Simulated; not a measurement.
# Br3Pd3As3, a composed functional: a self-consistent calculation at fixed positions

Program: an electronic-structure code (development build), plane waves with its own PAW datasets. The cell is a known structure type with other elements put in, then strained and with its atoms displaced. It was generated, and needn't be a real material.

## Input

Lengths are in Å, energies in eV and positions fractional. Keys for the starting density, mixing and convergence are left out.

```yaml
crystal:
  lattice:
    - [7.35944, -0.065778, -0.094029]
    - [-3.736686, 6.4008, 0.121078]
    - [-0.053876, 0.049001, 4.201869]
  atoms:
    - { symbol: Br, position: [0.575349, 0.996902, 0.486107] }
    - { symbol: Br, position: [0.409709, 0.42281, 0.503884] }
    - { symbol: Br, position: [0.006702, 0.586513, 0.497044] }
    - { symbol: Pd, position: [0.249364, 0.986851, 0.980166] }
    - { symbol: Pd, position: [0.751251, 0.749709, 0.00406] }
    - { symbol: Pd, position: [0.000572, 0.243669, 0.985362] }
    - { symbol: As, position: [0.005889, 0.006712, 0.498918] }
    - { symbol: As, position: [0.331069, 0.654214, 0.005373] }
    - { symbol: As, position: [0.673798, 0.337045, 0.988069] }
kpoints:
  mp_grid: { grid: [3, 3, 4], shift: [0.0, 0.0, 0.0] }
magnetization:
  spin_polarized: false
scf:
  occupations: { method: tetrahedron }
  lower_state_search: "off"
hamiltonian:
  pseudopotentials: { kind: paw }
  xc: { exchange: slater, correlation: pbe }
basis:
  ecutwfc: 420
```

## Result

- Free energy: -42548.3848 eV per cell, -4727.5983 eV per atom (its zero depends on the PAW datasets)
- Valence electrons: 120
- k-points at the start of the run: 19
- Spin: not polarised

Electrons near each atom are the smooth valence density's integral over a sphere (radii in Å: Br 1.40, Pd 1.40, As 1.40). The spheres may overlap, only waves up to 11 Å⁻¹ are summed, and the values aren't ionic charges.

| Atom | Electrons |
|---|---|
| Br 1 | 5.86 |
| Br 2 | 5.87 |
| Br 3 | 5.86 |
| Pd 4 | 16.97 |
| Pd 5 | 16.97 |
| Pd 6 | 17.00 |
| As 7 | 13.69 |
| As 8 | 13.59 |
| As 9 | 13.55 |

Long-wave Fourier components of the smooth valence density, as its integral over the cell times exp(-iG·r), in electrons:

| h k l | d, Å | Re | Im |
|---|---|---|---|
| 1 -1 0 | 6.418 | 11.8 | 0.93 |
| 0 1 0 | 6.366 | 11.4 | 0.78 |
| 1 0 0 | 6.322 | 12.9 | -1.05 |
| 0 0 1 | 4.200 | 41.2 | 2.76 |
| 1 -2 0 | 3.704 | 12.8 | -19.8 |
| 2 -1 0 | 3.678 | 16.7 | 18.8 |
| 1 1 0 | 3.649 | 16.9 | -20.0 |
| 1 -1 -1 | 3.570 | -7.70 | 0.42 |
| 0 1 1 | 3.543 | -4.28 | 2.07 |
| 1 0 -1 | 3.515 | -6.61 | -0.02 |
| 1 0 1 | 3.482 | -4.44 | 2.07 |
| 0 1 -1 | 3.469 | -9.16 | -0.03 |
| 1 -1 1 | 3.462 | -4.57 | -0.22 |
| 2 -2 0 | 3.209 | -6.22 | 4.29 |

This state isn't known to be the ground state.
